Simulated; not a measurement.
# YbCoO2, PBE: a self-consistent calculation at fixed positions

Program: an electronic-structure code (development build), plane waves with its own PAW datasets. The cell is a known structure type with other elements put in, then strained and with its atoms displaced. It was generated, and needn't be a real material.

## Input

Lengths are in Å, energies in eV and positions fractional. Keys for the starting density, mixing and convergence are left out.

```yaml
crystal:
  lattice:
    - [1.549278, 2.66626, 0.011259]
    - [-1.471241, 2.621206, -0.02052]
    - [0.026855, -1.771384, 5.036188]
  atoms:
    - { symbol: Yb, position: [0.517934, 0.506107, 0.496505], spin: 1, spin_axis: [0.26029, 0.1021, 0.96012] }
    - { symbol: Co, position: [0.988854, 0.995631, 0.998967], spin: 3, spin_axis: [0.19896, 0.61756, -0.76094] }
    - { symbol: O, position: [0.267218, 0.255364, 0.79968] }
    - { symbol: O, position: [0.728234, 0.754158, 0.21919] }
kpoints:
  mp_grid: { grid: [7, 7, 4], shift: [0.5, 0.5, 0.5] }
magnetization:
  noncollinear: true
  spin_orbit: false
scf:
  occupations: { method: fermi_dirac, width: 0.0204 }
hamiltonian:
  pseudopotentials: { kind: paw }
  xc: pbe
basis:
  ecutwfc: 420
```

## Result

- Free energy: -20057.0818 eV per cell, -5014.2705 eV per atom (its zero depends on the PAW datasets)
- Energy extrapolated to zero smearing: -20057.0772 eV per cell
- Valence electrons: 53
- k-points at the start of the run: 98
- Spin: spinor wavefunctions
- Total spin moment of the cell: about (0.6, 1.8, -2.1) μB

Electrons near each atom are the smooth valence density's integral over a sphere (radii in Å: Yb 1.40, Co 1.39, O 0.95). The spheres may overlap, only waves up to 11 Å⁻¹ are summed, and the values aren't ionic charges. The spin moments are the program's own, under a smooth weight round each atom that overlaps its neighbours', so an atom can show some of a neighbour's spin and they needn't add up to the total.

| Atom | Electrons | Spin moment (x, y, z), μB |
|---|---|---|
| Yb 1 | 22.59 | 0.06, 0.17, -0.19 |
| Co 2 | 17.05 | 0.48, 1.43, -1.67 |
| O 3 | 5.78 | 0.08, 0.24, -0.28 |
| O 4 | 5.80 | 0.07, 0.20, -0.24 |

Long-wave Fourier components of the smooth valence density, as its integral over the cell times exp(-iG·r), in electrons:

| h k l | d, Å | Re | Im |
|---|---|---|---|
| 0 0 1 | 5.032 | -2.77 | -0.51 |
| 1 0 0 | 2.623 | -4.37 | 2.51 |
| 1 1 -1 | 2.605 | -4.24 | 3.61 |
| 0 1 0 | 2.543 | -3.30 | 0.89 |
| 0 0 2 | 2.516 | 19.1 | 1.61 |
| 1 0 -1 | 2.492 | 18.0 | -1.80 |
| 1 1 0 | 2.491 | 17.9 | -0.96 |
| 0 1 -1 | 2.464 | 18.1 | -0.85 |
| 1 0 1 | 2.189 | 29.6 | -0.67 |
| 1 1 -2 | 2.169 | 29.2 | -0.98 |
| 0 1 1 | 2.115 | 29.0 | -0.43 |
| 0 1 -2 | 1.985 | -5.04 | 0.84 |
| 1 1 1 | 1.985 | -4.33 | 2.69 |
| 1 0 -2 | 1.978 | -4.22 | 2.07 |

This state isn't known to be the ground state.
